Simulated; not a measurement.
# Cs2PtCl6, HSE06: a self-consistent calculation at fixed positions

Program: an electronic-structure code (development build), plane waves with its own PAW datasets. The cell is strained, with displaced atoms. It was generated, and needn't be a real material.

## Input

Lengths are in Å, energies in eV and positions fractional. Keys for the starting density, mixing and convergence are left out.

```yaml
crystal:
  lattice:
    - [0.000179, 5.115096, 5.123708]
    - [5.097612, 0.007635, 5.116252]
    - [5.09288, 5.102907, 0.012367]
  atoms:
    - { symbol: Cs, position: [0.292454, 0.23877, 0.249493] }
    - { symbol: Cs, position: [0.760776, 0.726461, 0.767564] }
    - { symbol: Pt, position: [0.99738, 0.029452, 0.006931] }
    - { symbol: Cl, position: [0.742166, 0.259287, 0.260471] }
    - { symbol: Cl, position: [0.223256, 0.785845, 0.219312] }
    - { symbol: Cl, position: [0.190586, 0.789274, 0.762728] }
    - { symbol: Cl, position: [0.780469, 0.215245, 0.755838] }
    - { symbol: Cl, position: [0.216213, 0.25838, 0.765879] }
    - { symbol: Cl, position: [0.768666, 0.731129, 0.234989] }
kpoints:
  mp_grid: { grid: [2, 2, 2], shift: [0, 0, 0] }
magnetization:
  spin_polarized: false
scf:
  occupations: { method: fermi_dirac, width: 0.0143 }
hamiltonian:
  pseudopotentials: { kind: paw }
  xc: hse06
basis:
  ecutwfc: 420
```

## Result

The hybrid ran on the mesh above. Its free energy and density were then corrected to a 3×3×3 mesh, by adding the change that a PBE run showed between the two meshes.

- Free energy: -30367.9693 eV per cell, -3374.2188 eV per atom (its zero depends on the PAW datasets)
- Valence electrons: 78
- k-points at the start of the run: 8
- Spin: not polarised

Electrons near each atom are the smooth valence density's integral over a sphere (radii in Å: Cs 1.40, Pt 1.40, Cl 1.28). The spheres may overlap, only waves up to 11 Å⁻¹ are summed, and the values aren't ionic charges.

| Atom | Electrons |
|---|---|
| Cs 1 | 6.70 |
| Cs 2 | 6.70 |
| Pt 3 | 16.88 |
| Cl 4 | 6.17 |
| Cl 5 | 6.30 |
| Cl 6 | 6.16 |
| Cl 7 | 6.21 |
| Cl 8 | 6.24 |
| Cl 9 | 6.13 |

Long-wave Fourier components of the smooth valence density, as the integral over the cell of the density times exp(-iG·r), in electrons:

| h k l | d, Å | Re | Im |
|---|---|---|---|
| 1 1 1 | 5.902 | 16.1 | -3.16 |
| 1 0 0 | 5.902 | 20.0 | 1.05 |
| 0 1 0 | 5.890 | 17.3 | -3.03 |
| 0 0 1 | 5.883 | 18.7 | -0.64 |
| 1 1 0 | 5.114 | 13.8 | -2.24 |
| 1 0 1 | 5.105 | 14.4 | 3.47 |
| 0 1 1 | 5.095 | 13.6 | -0.37 |
| 2 1 1 | 3.620 | 11.1 | -4.54 |
| 1 2 1 | 3.611 | 10.7 | -3.87 |
| 1 -1 0 | 3.608 | 12.4 | -2.60 |
| 1 0 -1 | 3.608 | 12.2 | -3.79 |
| 0 1 -1 | 3.606 | 11.8 | -0.75 |
| 1 1 2 | 3.605 | 11.3 | -4.29 |
| 2 2 1 | 3.086 | 7.68 | -3.95 |

This state isn't known to be the ground state.
